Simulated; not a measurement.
# Hg4SbAg3, a composed functional: a self-consistent calculation at fixed positions

Program: an electronic-structure code (development build), plane waves with its own PAW datasets. The cell is a known structure type with other elements put in, at an estimated volume. It was generated, and needn't be a real material.

## Input

Lengths are in Å, energies in eV and positions fractional. Keys for the starting density, mixing and convergence are left out.

```yaml
crystal:
  lattice:
    - [0.0, 5.807696, 0.0]
    - [5.807696, 0.0, 0.0]
    - [2.903848, 2.903848, -5.797516]
  atoms:
    - { symbol: Hg, position: [0.61685, 0.61685, 0.25784] }
    - { symbol: Hg, position: [0.38315, 0.87469, 0.74216] }
    - { symbol: Hg, position: [0.12531, 0.12531, 0.25784] }
    - { symbol: Hg, position: [0.87469, 0.38315, 0.74216] }
    - { symbol: Sb, position: [0.0, 0.0, 0.0] }
    - { symbol: Ag, position: [0.25, 0.75, 0.5] }
    - { symbol: Ag, position: [0.75, 0.25, 0.5] }
    - { symbol: Ag, position: [0.5, 0.5, 0.0] }
kpoints:
  mp_grid: { grid: [2, 2, 2], shift: [0, 0, 0] }
magnetization:
  spin_polarized: false
scf:
  occupations: { method: fermi_dirac, width: 0.0144 }
hamiltonian:
  pseudopotentials: { kind: paw }
  xc: { preset: r2scan0, exx: 0.234 }
basis:
  ecutwfc: 500
```

## Result

The hybrid ran on the mesh above. Its free energy and density were then corrected to a 4×4×3 mesh, by adding the change that an r2SCAN run showed between the two meshes.

- Free energy: -84603.3326 eV per cell, -10575.4166 eV per atom (its zero depends on the PAW datasets)
- Valence electrons: 152
- k-points at the start of the run: 4
- Spin: not polarised

Electrons near each atom are the smooth valence density's integral over a sphere (radii in Å: Hg 1.40, Sb 1.40, Ag 1.40). The spheres may overlap, only waves up to 11 Å⁻¹ are summed, and the values aren't ionic charges.

| Atom | Electrons |
|---|---|
| Hg 1 | 18.90 |
| Hg 2 | 18.90 |
| Hg 3 | 18.90 |
| Hg 4 | 18.90 |
| Sb 5 | 13.39 |
| Ag 6 | 18.44 |
| Ag 7 | 18.44 |
| Ag 8 | 18.38 |

Long-wave Fourier components of the smooth valence density, as its integral over the cell times exp(-iG·r), in electrons:

| h k l | d, Å | Re | Im |
|---|---|---|---|
| 0 0 1 | 5.798 | -7.62 | 0.00 |
| 0 1 0 | 5.193 | -5.40 | 0.00 |
| 0 1 1 | 5.193 | -5.41 | 0.01 |
| 1 0 0 | 5.193 | -5.40 | 0.00 |
| 1 0 1 | 5.193 | -5.41 | 0.01 |
| 1 1 1 | 4.107 | -3.99 | 0.00 |
| 1 -1 0 | 4.107 | -3.96 | 0.00 |
| 1 1 0 | 3.351 | 50.4 | -54.2 |
| 1 1 2 | 3.351 | 50.4 | 54.2 |
| 1 -1 1 | 3.351 | 50.4 | -54.2 |
| 1 -1 -1 | 3.351 | 50.4 | 54.2 |
| 0 1 2 | 3.218 | -2.76 | -0.01 |
| 0 1 -1 | 3.218 | -2.76 | 0.00 |
| 1 0 2 | 3.218 | -2.76 | -0.01 |

This state isn't known to be the ground state.
